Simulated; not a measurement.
# K2I6V2, r2SCAN: a self-consistent calculation at fixed positions

Program: an electronic-structure code (development build), plane waves with its own PAW datasets. The cell is a known structure type with other elements put in, then strained and with its atoms displaced. It was generated, and needn't be a real material.

## Input

Lengths are in Å, energies in eV and positions fractional. Keys for the starting density, mixing and convergence are left out.

```yaml
crystal:
  lattice:
    - [4.070795, 6.988047, 0.007629]
    - [-3.994094, 6.943763, 0.022375]
    - [-0.012296, 0.014444, 6.786839]
  atoms:
    - { symbol: K, position: [0.301932, 0.323044, 0.216647] }
    - { symbol: K, position: [0.62419, 0.702242, 0.739519] }
    - { symbol: I, position: [0.107724, 0.712588, 0.755132] }
    - { symbol: I, position: [0.276579, 0.877279, 0.235717] }
    - { symbol: I, position: [0.17927, 0.174982, 0.722289] }
    - { symbol: I, position: [0.787016, 0.410063, 0.253563] }
    - { symbol: I, position: [0.648806, 0.139434, 0.746632] }
    - { symbol: I, position: [0.808779, 0.825717, 0.205991] }
    - { symbol: V, position: [0.967728, 0.035535, 0.026386] }
    - { symbol: V, position: [0.9678, 0.018881, 0.497368] }
kpoints:
  mp_grid: { grid: [3, 3, 3], shift: [0.0, 0.0, 0.0] }
magnetization:
  spin_polarized: false
scf:
  occupations: { method: fermi_dirac, width: 0.037 }
  lower_state_search: "off"
hamiltonian:
  pseudopotentials: { kind: paw }
  xc: r2scan
basis:
  ecutwfc: 500
```

## Result

- Free energy: -54093.2656 eV per cell, -5409.3266 eV per atom (its zero depends on the PAW datasets)
- Energy extrapolated to zero smearing: -54093.2100 eV per cell
- Valence electrons: 146
- k-points at the start of the run: 14
- Spin: not polarised

Electrons near each atom are the smooth valence density's integral over a sphere (radii in Å: K 1.40, I 1.40, V 1.40). The spheres may overlap, only waves up to 11 Å⁻¹ are summed, and the values aren't ionic charges.

| Atom | Electrons |
|---|---|
| K 1 | 7.77 |
| K 2 | 7.77 |
| I 3 | 15.14 |
| I 4 | 15.18 |
| I 5 | 15.11 |
| I 6 | 15.10 |
| I 7 | 15.14 |
| I 8 | 15.12 |
| V 9 | 11.78 |
| V 10 | 11.71 |

Long-wave Fourier components of the smooth valence density, as its integral over the cell times exp(-iG·r), in electrons:

| h k l | d, Å | Re | Im |
|---|---|---|---|
| 1 0 0 | 7.013 | 31.0 | 5.85 |
| 1 1 0 | 6.965 | 18.7 | 0.30 |
| 0 1 0 | 6.946 | 35.5 | 2.00 |
| 0 0 1 | 6.787 | 3.62 | -1.56 |
| 1 0 -1 | 4.880 | -11.0 | 3.91 |
| 1 0 1 | 4.875 | 11.6 | -0.01 |
| 1 1 1 | 4.871 | -19.8 | 1.39 |
| 0 1 1 | 4.867 | 10.9 | 10.8 |
| 1 1 -1 | 4.851 | 17.3 | 7.34 |
| 0 1 -1 | 4.841 | -9.56 | -2.09 |
| 2 1 0 | 4.043 | 7.26 | 4.01 |
| 1 -1 0 | 4.032 | 13.3 | -11.2 |
| 1 2 0 | 4.005 | 8.20 | 10.8 |
| 2 0 0 | 3.506 | -25.2 | -9.50 |

This state isn't known to be the ground state.
